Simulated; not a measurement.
# Cl8Tl2SiRe2, LDA: a self-consistent calculation at fixed positions

Program: an electronic-structure code (development build), plane waves with its own PAW datasets. The cell is a known structure type with other elements put in, at an estimated volume. It was generated, and needn't be a real material.

## Input

Lengths are in Å, energies in eV and positions fractional. Keys for the starting density, mixing and convergence are left out.

```yaml
crystal:
  lattice:
    - [5.494144, 3.254499, 0.0]
    - [5.494144, -3.254499, 0.0]
    - [3.121369, 0.0, -8.903261]
  atoms:
    - { symbol: Cl, position: [0.9177, 0.9177, 0.695] }
    - { symbol: Cl, position: [0.0823, 0.0823, 0.305] }
    - { symbol: Tl, position: [0.3982, 0.3982, 0.8356] }
    - { symbol: Tl, position: [0.6018, 0.6018, 0.1644] }
    - { symbol: Si, position: [0.0, 0.0, 0.0] }
    - { symbol: Cl, position: [0.3494, 0.3494, 0.494] }
    - { symbol: Cl, position: [0.6506, 0.6506, 0.506] }
    - { symbol: Re, position: [0.134, 0.134, 0.5993] }
    - { symbol: Re, position: [0.866, 0.866, 0.4007] }
    - { symbol: Cl, position: [0.8965, 0.3759, 0.8711] }
    - { symbol: Cl, position: [0.6241, 0.1035, 0.1289] }
    - { symbol: Cl, position: [0.1035, 0.6241, 0.1289] }
    - { symbol: Cl, position: [0.3759, 0.8965, 0.8711] }
kpoints:
  mp_grid: { grid: [3, 3, 2], shift: [0.0, 0.0, 0.5] }
magnetization:
  spin_polarized: false
scf:
  occupations: { method: fermi_dirac }
  lower_state_search: "off"
hamiltonian:
  pseudopotentials: { kind: paw }
  xc: lda
basis:
  ecutwfc: 420
```

## Result

- Free energy: -52466.3935 eV per cell, -4035.8764 eV per atom (its zero depends on the PAW datasets)
- Energy extrapolated to zero smearing: -52466.0815 eV per cell
- Valence electrons: 116
- k-points at the start of the run: 6
- Spin: not polarised

Electrons near each atom are the smooth valence density's integral over a sphere (radii in Å: Cl 1.28, Tl 1.40, Si 1.40, Re 1.40). The spheres may overlap, only waves up to 11 Å⁻¹ are summed, and the values aren't ionic charges.

| Atom | Electrons |
|---|---|
| Cl 1 | 6.23 |
| Cl 2 | 6.23 |
| Tl 3 | 11.13 |
| Tl 4 | 11.13 |
| Si 5 | 3.56 |
| Cl 6 | 6.22 |
| Cl 7 | 6.22 |
| Re 8 | 13.43 |
| Re 9 | 13.43 |
| Cl 10 | 6.22 |
| Cl 11 | 6.22 |
| Cl 12 | 6.22 |
| Cl 13 | 6.22 |

Long-wave Fourier components of the smooth valence density, as its integral over the cell times exp(-iG·r), in electrons:

| h k l | d, Å | Re | Im |
|---|---|---|---|
| 0 0 1 | 8.903 | -6.47 | 0.00 |
| 0 1 0 | 5.513 | 6.38 | 0.00 |
| 1 0 0 | 5.513 | 6.38 | 0.00 |
| 1 1 1 | 5.309 | 11.8 | 0.00 |
| 1 1 0 | 5.185 | 4.64 | 0.00 |
| 0 1 1 | 5.106 | 1.15 | 0.00 |
| 1 0 1 | 5.106 | 1.15 | 0.00 |
| 0 0 2 | 4.452 | 1.57 | 0.00 |
| 0 1 -1 | 4.357 | -28.8 | 0.00 |
| 1 0 -1 | 4.357 | -28.8 | 0.00 |
| 1 1 2 | 4.117 | -19.5 | 0.00 |
| 1 1 -1 | 3.948 | 1.92 | 0.00 |
| 0 1 2 | 3.806 | 0.05 | 0.00 |
| 1 0 2 | 3.806 | 0.05 | 0.00 |

This state isn't known to be the ground state.
